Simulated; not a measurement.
# K2HoF6Li, r2SCAN: a self-consistent calculation at fixed positions

Program: an electronic-structure code (development build), plane waves with its own PAW datasets. The cell is a known structure type with other elements put in, at an estimated volume. It was generated, and needn't be a real material.

## Input

Lengths are in Å, energies in eV and positions fractional. Keys for the starting density, mixing and convergence are left out.

```yaml
crystal:
  lattice:
    - [0.0, 4.2084183, 4.2084183]
    - [4.2084183, 0.0, 4.2084183]
    - [4.2084183, 4.2084183, 0.0]
  atoms:
    - { symbol: K, position: [0.25, 0.25, 0.25] }
    - { symbol: K, position: [0.75, 0.75, 0.75] }
    - { symbol: Ho, position: [0.0, 0.0, 0.0] }
    - { symbol: F, position: [0.7658, 0.2342, 0.2342] }
    - { symbol: F, position: [0.2342, 0.7658, 0.2342] }
    - { symbol: F, position: [0.2342, 0.7658, 0.7658] }
    - { symbol: F, position: [0.7658, 0.2342, 0.7658] }
    - { symbol: F, position: [0.2342, 0.2342, 0.7658] }
    - { symbol: F, position: [0.7658, 0.7658, 0.2342] }
    - { symbol: Li, position: [0.5, 0.5, 0.5] }
kpoints:
  mp_grid: { grid: [4, 4, 4], shift: [0.0, 0.0, 0.0] }
magnetization:
  spin_polarized: true
scf:
  occupations: { method: gaussian, width: 0.0359 }
hamiltonian:
  pseudopotentials: { kind: paw }
  xc: r2scan
basis:
  ecutwfc: 500
```

## Result

- Free energy: -19496.5530 eV per cell, -1949.6553 eV per atom (its zero depends on the PAW datasets)
- Energy extrapolated to zero smearing: -19496.5530 eV per cell
- Valence electrons: 84
- k-points at the start of the run: 36 (the crystal's symmetry wasn't imposed)
- Spin: collinear
- Total spin moment of the cell: about 4.0 μB

Electrons near each atom are the smooth valence density's integral over a sphere (radii in Å: K 1.40, Ho 1.40, F 0.96, Li 1.40). The spheres may overlap, only waves up to 11 Å⁻¹ are summed, and the values aren't ionic charges. The spin moments are the program's own, from other spheres that don't overlap.

| Atom | Electrons | Spin moment, μB |
|---|---|---|
| K 1 | 7.80 | 0.00 |
| K 2 | 7.80 | 0.00 |
| Ho 3 | 20.10 | 3.85 |
| F 4 | 6.81 | 0.01 |
| F 5 | 6.81 | 0.01 |
| F 6 | 6.81 | 0.01 |
| F 7 | 6.81 | 0.01 |
| F 8 | 6.81 | 0.01 |
| F 9 | 6.81 | 0.01 |
| Li 10 | 2.62 | 0.00 |

Long-wave Fourier components of the smooth valence density, as its integral over the cell times exp(-iG·r), in electrons:

| h k l | d, Å | Re | Im |
|---|---|---|---|
| 0 0 1 | 4.859 | 18.7 | 0.00 |
| 0 1 0 | 4.859 | 18.7 | 0.00 |
| 1 0 0 | 4.859 | 18.7 | 0.00 |
| 1 1 1 | 4.859 | 18.7 | 0.00 |
| 0 1 1 | 4.208 | 18.5 | 0.00 |
| 1 0 1 | 4.208 | 18.5 | 0.00 |
| 1 1 0 | 4.208 | 18.5 | 0.00 |
| 0 1 -1 | 2.976 | 14.7 | 0.00 |
| 1 0 -1 | 2.976 | 14.7 | 0.00 |
| 1 1 2 | 2.976 | 14.7 | 0.00 |
| 1 2 1 | 2.976 | 14.7 | 0.00 |
| 1 -1 0 | 2.976 | 14.7 | 0.00 |
| 2 1 1 | 2.976 | 14.7 | 0.00 |
| 1 1 -1 | 2.538 | 9.32 | 0.00 |

This state isn't known to be the ground state. An open f shell has many self-consistent states, and a run often ends in a higher one.
